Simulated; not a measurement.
# La9Tl3, r2SCAN: a self-consistent calculation at fixed positions

Program: an electronic-structure code (development build), plane waves with its own PAW datasets. The cell is a slab in vacuum. It was generated, and needn't be a real material.

## Input

Lengths are in Å, energies in eV and positions fractional. Keys for the starting density, mixing and convergence are left out.

```yaml
crystal:
  lattice:
    - [5.083735, 0.0, 0.0]
    - [0.888273, -11.762552, 0.0]
    - [0.0, 0.0, 16.668709]
  atoms:
    - { symbol: La, position: [0.493658, 0.602974, 0.037699] }
    - { symbol: La, position: [0.486548, 0.992708, 0.173835] }
    - { symbol: La, position: [0.489446, 0.388529, 0.314646] }
    - { symbol: La, position: [0.492407, 0.295219, 0.104886] }
    - { symbol: La, position: [0.506048, 0.689852, 0.247708] }
    - { symbol: La, position: [0.489708, 0.081042, 0.388396] }
    - { symbol: La, position: [0.992895, 0.801963, 0.103097] }
    - { symbol: La, position: [0.997111, 0.199731, 0.245925] }
    - { symbol: La, position: [0.00264, 0.587751, 0.387478] }
    - { symbol: Tl, position: [0.001055, 0.100033, 0.03699] }
    - { symbol: Tl, position: [0.997173, 0.497821, 0.178091] }
    - { symbol: Tl, position: [0.996424, 0.894273, 0.320565] }
kpoints:
  mp_grid: { grid: [4, 2, 1], shift: [0.0, 0.0, 0.0] }
magnetization:
  spin_polarized: false
scf:
  occupations: { method: fermi_dirac }
  lower_state_search: "off"
hamiltonian:
  pseudopotentials: { kind: paw }
  xc: r2scan
basis:
  ecutwfc: 500
```

## Result

- Free energy: -90753.8645 eV per cell, -7562.8220 eV per atom (its zero depends on the PAW datasets)
- Energy extrapolated to zero smearing: -90753.5222 eV per cell
- Valence electrons: 138
- k-points at the start of the run: 6
- Spin: not polarised

Electrons near each atom are the smooth valence density's integral over a sphere (radii in Å: La 1.40, Tl 1.40). The spheres may overlap, only waves up to 11 Å⁻¹ are summed, and the values aren't ionic charges.

| Atom | Electrons |
|---|---|
| La 1 | 8.16 |
| La 2 | 8.21 |
| La 3 | 8.23 |
| La 4 | 8.16 |
| La 5 | 8.20 |
| La 6 | 8.12 |
| La 7 | 8.21 |
| La 8 | 8.24 |
| La 9 | 8.15 |
| Tl 10 | 11.25 |
| Tl 11 | 11.32 |
| Tl 12 | 11.29 |

Long-wave Fourier components of the smooth valence density, as its integral over the cell times exp(-iG·r), in electrons:

| h k l | d, Å | Re | Im |
|---|---|---|---|
| 0 0 1 | 16.669 | 24.6 | -95.2 |
| 0 1 0 | 11.763 | 1.80 | 0.18 |
| 0 1 1 | 9.611 | 1.24 | -1.82 |
| 0 1 -1 | 9.611 | -0.58 | -2.64 |
| 0 0 2 | 8.334 | -19.1 | -11.0 |
| 0 1 2 | 6.800 | 1.51 | 1.34 |
| 0 1 -2 | 6.800 | 6.12 | -4.64 |
| 0 2 0 | 5.881 | 10.6 | -13.4 |
| 0 0 3 | 5.556 | 14.9 | -15.5 |
| 0 2 1 | 5.546 | -4.36 | -13.7 |
| 0 2 -1 | 5.546 | -3.92 | -0.81 |
| 1 0 0 | 5.069 | 9.09 | -1.30 |
| 0 1 3 | 5.024 | 7.06 | -2.52 |
| 0 1 -3 | 5.024 | 7.53 | 4.36 |

This state isn't known to be the ground state.
